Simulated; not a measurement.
# NH3, PBE: a self-consistent calculation at fixed positions

Program: an electronic-structure code (development build), plane waves with its own PAW datasets. The system is an isolated atom, molecule or cluster in a periodic box.

## Input

Lengths are in Å, energies in eV and positions fractional. Keys for the starting density, mixing and convergence are left out.

```yaml
crystal:
  lattice:
    - [12.6506, 0.0, 0.0]
    - [0.0, 12.474554, 0.0]
    - [0.0, 0.0, 12.804444]
  atoms:
    - { symbol: "N", position: [0.473735882, 0.517348304, 0.515329573] }
    - { symbol: H, position: [0.548799655, 0.542432136, 0.508739662] }
    - { symbol: H, position: [0.451200345, 0.516147502, 0.445779224] }
    - { symbol: H, position: [0.463010526, 0.457567864, 0.554220776] }
kpoints:
  mp_grid: { grid: [1, 1, 1], shift: [0.0, 0.0, 0.0] }
magnetization:
  spin_polarized: false
scf:
  occupations: { method: gaussian, width: 0.1509 }
  lower_state_search: "off"
hamiltonian:
  pseudopotentials: { kind: paw }
  xc: pbe
basis:
  ecutwfc: 420
```

## Result

- Free energy: -432.0484 eV per cell, -108.0121 eV per atom (its zero depends on the PAW datasets)
- Energy extrapolated to zero smearing: -432.0484 eV per cell
- Valence electrons: 8
- k-points at the start of the run: 1
- Spin: not polarised

Electrons near each atom are the smooth valence density's integral over a sphere (radii in Å: N 1.02, H 0.66). The spheres may overlap, only waves up to 11 Å⁻¹ are summed, and the values aren't ionic charges.

| Atom | Electrons |
|---|---|
| N 1 | 5.66 |
| H 2 | 0.99 |
| H 3 | 1.13 |
| H 4 | 1.19 |

Long-wave Fourier components of the smooth valence density, as its integral over the cell times exp(-iG·r), in electrons:

| h k l | d, Å | Re | Im |
|---|---|---|---|
| 0 0 1 | 12.804 | -7.69 | 0.58 |
| 1 0 0 | 12.651 | -7.63 | -1.09 |
| 0 1 0 | 12.475 | -7.69 | 0.70 |
| 1 0 1 | 8.999 | 7.41 | 0.48 |
| 1 0 -1 | 8.999 | 7.26 | 1.60 |
| 0 1 1 | 8.935 | 7.38 | -1.24 |
| 0 1 -1 | 8.935 | 7.40 | -0.13 |
| 1 1 0 | 8.882 | 7.39 | 0.39 |
| 1 -1 0 | 8.882 | 7.28 | 1.72 |
| 1 1 1 | 7.298 | -7.16 | 0.17 |
| 1 1 -1 | 7.298 | -7.05 | -0.88 |
| 1 -1 1 | 7.298 | -7.08 | -1.11 |
| 1 -1 -1 | 7.298 | -6.92 | -2.18 |
| 0 0 2 | 6.402 | 6.84 | -1.07 |

This state isn't known to be the ground state.
